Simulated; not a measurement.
# Pb2Tl4Zr2Se8, PBE: a self-consistent calculation at fixed positions

Program: an electronic-structure code (development build), plane waves with its own PAW datasets. The cell is strained, with displaced atoms. It was generated, and needn't be a real material.

## Input

Lengths are in Å, energies in eV and positions fractional. Keys for the starting density, mixing and convergence are left out.

```yaml
crystal:
  lattice:
    - [0.042196, 8.292112, 0.016011]
    - [7.723868, -4.106443, 0.039664]
    - [2.186288, -0.001151, -6.506965]
  atoms:
    - { symbol: Pb, position: [0.641891, 0.995597, 0.78723] }
    - { symbol: Pb, position: [0.36036, 0.967478, 0.269436] }
    - { symbol: Tl, position: [0.637931, 0.470407, 0.749015] }
    - { symbol: Tl, position: [0.167894, 0.540089, 0.689921] }
    - { symbol: Tl, position: [0.378737, 0.52465, 0.217606] }
    - { symbol: Tl, position: [0.888012, 0.505534, 0.256312] }
    - { symbol: Zr, position: [0.097831, 0.98617, 0.712392] }
    - { symbol: Zr, position: [0.888954, 0.969029, 0.290702] }
    - { symbol: Se, position: [0.209666, 0.200242, 0.01083] }
    - { symbol: Se, position: [0.97769, 0.77501, 0.497688] }
    - { symbol: Se, position: [0.806954, 0.796367, 0.984731] }
    - { symbol: Se, position: [0.015348, 0.2162, 0.522667] }
    - { symbol: Se, position: [0.44708, 0.222199, 0.555137] }
    - { symbol: Se, position: [0.253402, 0.843926, 0.915711] }
    - { symbol: Se, position: [0.505585, 0.71429, 0.488951] }
    - { symbol: Se, position: [0.774879, 0.225318, 0.049724] }
kpoints:
  mp_grid: { grid: [3, 3, 3], shift: [0.0, 0.5, 0.5] }
magnetization:
  spin_polarized: false
scf:
  occupations: { method: fermi_dirac }
  lower_state_search: "off"
hamiltonian:
  pseudopotentials: { kind: paw }
  xc: pbe
basis:
  ecutwfc: 420
```

## Result

- Free energy: -121718.3044 eV per cell, -7607.3940 eV per atom (its zero depends on the PAW datasets)
- Energy extrapolated to zero smearing: -121718.2916 eV per cell
- Valence electrons: 232
- k-points at the start of the run: 14
- Spin: not polarised

Electrons near each atom are the smooth valence density's integral over a sphere (radii in Å: Pb 1.40, Tl 1.40, Zr 1.40, Se 1.40). The spheres may overlap, only waves up to 11 Å⁻¹ are summed, and the values aren't ionic charges.

| Atom | Electrons |
|---|---|
| Pb 1 | 11.94 |
| Pb 2 | 11.90 |
| Tl 3 | 11.27 |
| Tl 4 | 11.27 |
| Tl 5 | 11.24 |
| Tl 6 | 11.20 |
| Zr 7 | 10.35 |
| Zr 8 | 10.04 |
| Se 9 | 14.97 |
| Se 10 | 15.43 |
| Se 11 | 15.15 |
| Se 12 | 15.17 |
| Se 13 | 15.06 |
| Se 14 | 15.20 |
| Se 15 | 15.10 |
| Se 16 | 14.97 |

Long-wave Fourier components of the smooth valence density, as its integral over the cell times exp(-iG·r), in electrons:

| h k l | d, Å | Re | Im |
|---|---|---|---|
| 0 1 0 | 7.356 | 23.9 | 6.21 |
| 1 0 0 | 7.257 | 11.0 | -5.34 |
| 1 -1 0 | 7.190 | 14.2 | -5.61 |
| 0 0 1 | 6.520 | -7.53 | 8.45 |
| 0 1 1 | 5.876 | 11.7 | 0.41 |
| 1 0 1 | 5.261 | 6.30 | 4.03 |
| 1 -1 -1 | 5.255 | -15.5 | -2.66 |
| 1 0 -1 | 4.523 | -3.62 | 11.4 |
| 1 -1 1 | 4.494 | -2.34 | -1.54 |
| 0 1 -1 | 4.263 | 11.4 | -10.4 |
| 1 1 0 | 4.242 | 6.29 | -4.37 |
| 1 -2 0 | 4.201 | -2.74 | -10.0 |
| 2 -1 0 | 4.146 | 4.20 | -3.02 |
| 1 1 1 | 4.093 | -7.87 | 0.40 |

This state isn't known to be the ground state.
